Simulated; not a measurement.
# Bi4Pr2Au2, r2SCAN: a self-consistent calculation at fixed positions

Program: an electronic-structure code (development build), plane waves with its own PAW datasets. The cell is a crystal's, with a point defect. It was generated, and needn't be a real material.

## Input

Lengths are in Å, energies in eV and positions fractional. Keys for the starting density, mixing and convergence are left out.

```yaml
crystal:
  lattice:
    - [4.461687, 0.144823, 0.054058]
    - [0.144823, 4.552669, -0.077487]
    - [0.115385, -0.165391, 9.97299]
  atoms:
    - { symbol: Bi, position: [0.312168, 0.263312, 0.816085] }
    - { symbol: Bi, position: [0.743103, 0.722214, 0.18647] }
    - { symbol: Pr, position: [0.738961, 0.726495, 0.764425] }
    - { symbol: Bi, position: [0.252577, 0.221792, 0.222581] }
    - { symbol: Pr, position: [0.755776, 0.23953, 0.491952] }
    - { symbol: Bi, position: [0.254549, 0.781942, 0.503068] }
    - { symbol: Au, position: [0.703339, 0.279356, 0.012372] }
    - { symbol: Au, position: [0.268801, 0.742373, 0.003114] }
kpoints:
  mp_grid: { grid: [4, 4, 2], shift: [0.5, 0.5, 0.0] }
magnetization:
  spin_polarized: false
scf:
  occupations: { method: fermi_dirac }
  lower_state_search: standard
hamiltonian:
  pseudopotentials: { kind: paw }
  xc: r2scan
basis:
  ecutwfc: 500
```

## Result

- Free energy: -89867.4876 eV per cell, -11233.4360 eV per atom (its zero depends on the PAW datasets)
- Energy extrapolated to zero smearing: -89867.1411 eV per cell
- Valence electrons: 124
- k-points at the start of the run: 16
- Spin: not polarised

Electrons near each atom are the smooth valence density's integral over a sphere (radii in Å: Bi 1.40, Pr 1.40, Au 1.40). The spheres may overlap, only waves up to 11 Å⁻¹ are summed, and the values aren't ionic charges.

| Atom | Electrons |
|---|---|
| Bi 1 | 13.07 |
| Bi 2 | 12.98 |
| Pr 3 | 10.50 |
| Bi 4 | 12.91 |
| Pr 5 | 10.48 |
| Bi 6 | 13.07 |
| Au 7 | 18.05 |
| Au 8 | 17.98 |

Long-wave Fourier components of the smooth valence density, as its integral over the cell times exp(-iG·r), in electrons:

| h k l | d, Å | Re | Im |
|---|---|---|---|
| 0 0 1 | 9.966 | 24.8 | -4.13 |
| 0 0 2 | 4.983 | 16.4 | -4.50 |
| 0 1 0 | 4.543 | -2.89 | 0.06 |
| 1 0 0 | 4.454 | -11.6 | -4.71 |
| 0 1 -1 | 4.189 | -6.42 | -1.41 |
| 1 0 1 | 4.105 | -6.09 | -2.23 |
| 0 1 1 | 4.081 | -7.21 | -5.16 |
| 1 0 -1 | 4.028 | -9.25 | 4.36 |
| 0 1 -2 | 3.417 | -8.00 | 4.35 |
| 1 0 2 | 3.363 | 6.61 | -3.31 |
| 0 0 3 | 3.322 | -12.5 | -2.31 |
| 0 1 2 | 3.301 | 8.36 | 4.73 |
| 1 1 0 | 3.289 | 9.15 | -1.99 |
| 1 0 -2 | 3.280 | -10.5 | -0.17 |

This state isn't known to be the ground state.
